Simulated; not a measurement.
# In4P4Ca2, a composed functional: a self-consistent calculation at fixed positions

Program: an electronic-structure code (development build), plane waves with its own PAW datasets. The cell is a known structure type with other elements put in, then strained and with its atoms displaced. It was generated, and needn't be a real material.

## Input

Lengths are in Å, energies in eV and positions fractional. Keys for the starting density, mixing and convergence are left out.

```yaml
crystal:
  lattice:
    - [4.081778, 0.036065, -0.002691]
    - [-2.009656, 3.414268, 0.007227]
    - [-0.011498, 0.029021, 16.872894]
  atoms:
    - { symbol: In, position: [0.310625, 0.669575, 0.174542] }
    - { symbol: In, position: [0.670408, 0.315344, 0.670047] }
    - { symbol: In, position: [0.352938, 0.67708, 0.315563] }
    - { symbol: In, position: [0.686982, 0.358427, 0.83256] }
    - { symbol: P, position: [0.269555, 0.669464, 0.600824] }
    - { symbol: P, position: [0.690731, 0.329802, 0.101866] }
    - { symbol: P, position: [0.299565, 0.642648, 0.893556] }
    - { symbol: P, position: [0.684716, 0.284424, 0.389495] }
    - { symbol: Ca, position: [0.00675, 0.025367, 0.990375] }
    - { symbol: Ca, position: [0.957883, 0.974773, 0.505569] }
kpoints:
  mp_grid: { grid: [5, 5, 1], shift: [0.0, 0.0, 0.5] }
magnetization:
  spin_polarized: false
scf:
  occupations: { method: fermi_dirac, width: 0.0105 }
  lower_state_search: "off"
hamiltonian:
  pseudopotentials: { kind: paw }
  xc:
    exchange: { pbe: { weight: 1.0, kappa: 0.842, mu: 0.1656 } }
    correlation: pbesol
basis:
  ecutwfc: 420
```

## Result

- Free energy: -28859.8266 eV per cell, -2885.9827 eV per atom (its zero depends on the PAW datasets)
- Energy extrapolated to zero smearing: -28859.8266 eV per cell
- Valence electrons: 92
- k-points at the start of the run: 13
- Spin: not polarised

Electrons near each atom are the smooth valence density's integral over a sphere (radii in Å: In 1.40, P 1.39, Ca 1.40). The spheres may overlap, only waves up to 11 Å⁻¹ are summed, and the values aren't ionic charges.

| Atom | Electrons |
|---|---|
| In 1 | 11.69 |
| In 2 | 11.59 |
| In 3 | 11.69 |
| In 4 | 11.63 |
| P 5 | 4.67 |
| P 6 | 4.55 |
| P 7 | 4.71 |
| P 8 | 4.54 |
| Ca 9 | 8.53 |
| Ca 10 | 8.51 |

Long-wave Fourier components of the smooth valence density, as the integral over the cell of the density times exp(-iG·r), in electrons:

| h k l | d, Å | Re | Im |
|---|---|---|---|
| 0 0 1 | 16.873 | 0.94 | 0.00 |
| 0 0 2 | 8.436 | -5.12 | -0.09 |
| 0 0 3 | 5.624 | -0.36 | 6.66 |
| 0 0 4 | 4.218 | -9.06 | -0.45 |
| 1 0 0 | 3.536 | -6.40 | 1.73 |
| 1 -1 0 | 3.481 | -12.9 | 1.59 |
| 1 0 1 | 3.461 | -20.0 | -0.07 |
| 1 0 -1 | 3.460 | 21.7 | -4.42 |
| 0 1 0 | 3.432 | -8.59 | 0.15 |
| 1 -1 -1 | 3.411 | -20.5 | -1.35 |
| 1 -1 1 | 3.407 | 21.2 | 0.61 |
| 0 0 5 | 3.375 | -2.30 | -0.63 |
| 0 1 1 | 3.365 | 18.5 | -1.77 |
| 0 1 -1 | 3.361 | -22.7 | -0.75 |

This state isn't known to be the ground state.
